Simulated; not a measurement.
# NH3, PBE: a self-consistent calculation at fixed positions

Program: an electronic-structure code (development build), plane waves with its own PAW datasets. The system is an isolated atom, molecule or cluster in a periodic box.

## Input

Lengths are in Å, energies in eV and positions fractional. Keys for the starting density, mixing and convergence are left out.

```yaml
crystal:
  lattice:
    - [12.492135, 0.0, 0.0]
    - [0.0, 13.009793, 0.0]
    - [0.0, 0.0, 12.891146]
  atoms:
    - { symbol: "N", position: [0.529564685, 0.482490242, 0.524939935] }
    - { symbol: H, position: [0.462945262, 0.444524755, 0.545414152] }
    - { symbol: H, position: [0.51498057, 0.555475245, 0.551383953] }
    - { symbol: H, position: [0.537054738, 0.485145957, 0.448616047] }
kpoints:
  mp_grid: { grid: [1, 1, 1], shift: [0.0, 0.0, 0.0] }
magnetization:
  spin_polarized: false
scf:
  occupations: { method: fermi_dirac, width: 0.0237 }
  lower_state_search: "off"
hamiltonian:
  pseudopotentials: { kind: paw }
  xc: pbe
basis:
  ecutwfc: 420
```

## Result

- Free energy: -432.5893 eV per cell, -108.1473 eV per atom (its zero depends on the PAW datasets)
- Energy extrapolated to zero smearing: -432.5893 eV per cell
- Valence electrons: 8
- k-points at the start of the run: 1
- Spin: not polarised

Electrons near each atom are the smooth valence density's integral over a sphere (radii in Å: N 1.02, H 0.66). The spheres may overlap, only waves up to 11 Å⁻¹ are summed, and the values aren't ionic charges.

| Atom | Electrons |
|---|---|
| N 1 | 5.47 |
| H 2 | 0.99 |
| H 3 | 0.95 |
| H 4 | 1.01 |

Long-wave Fourier components of the smooth valence density, as its integral over the cell times exp(-iG·r), in electrons:

| h k l | d, Å | Re | Im |
|---|---|---|---|
| 0 1 0 | 13.010 | -7.68 | -0.68 |
| 0 0 1 | 12.891 | -7.63 | 1.09 |
| 1 0 0 | 12.492 | -7.63 | 1.11 |
| 0 1 1 | 9.157 | 7.40 | -0.38 |
| 0 1 -1 | 9.157 | 7.24 | 1.69 |
| 1 1 0 | 9.011 | 7.39 | -0.43 |
| 1 -1 0 | 9.011 | 7.25 | -1.71 |
| 1 0 1 | 8.971 | 7.16 | -2.09 |
| 1 0 -1 | 8.971 | 7.38 | -0.02 |
| 1 1 1 | 7.385 | -7.02 | 1.39 |
| 1 1 -1 | 7.385 | -7.09 | -0.57 |
| 1 -1 1 | 7.385 | -6.74 | 2.63 |
| 1 -1 -1 | 7.385 | -7.09 | 0.66 |
| 0 2 0 | 6.505 | 6.79 | 1.26 |

This state isn't known to be the ground state.
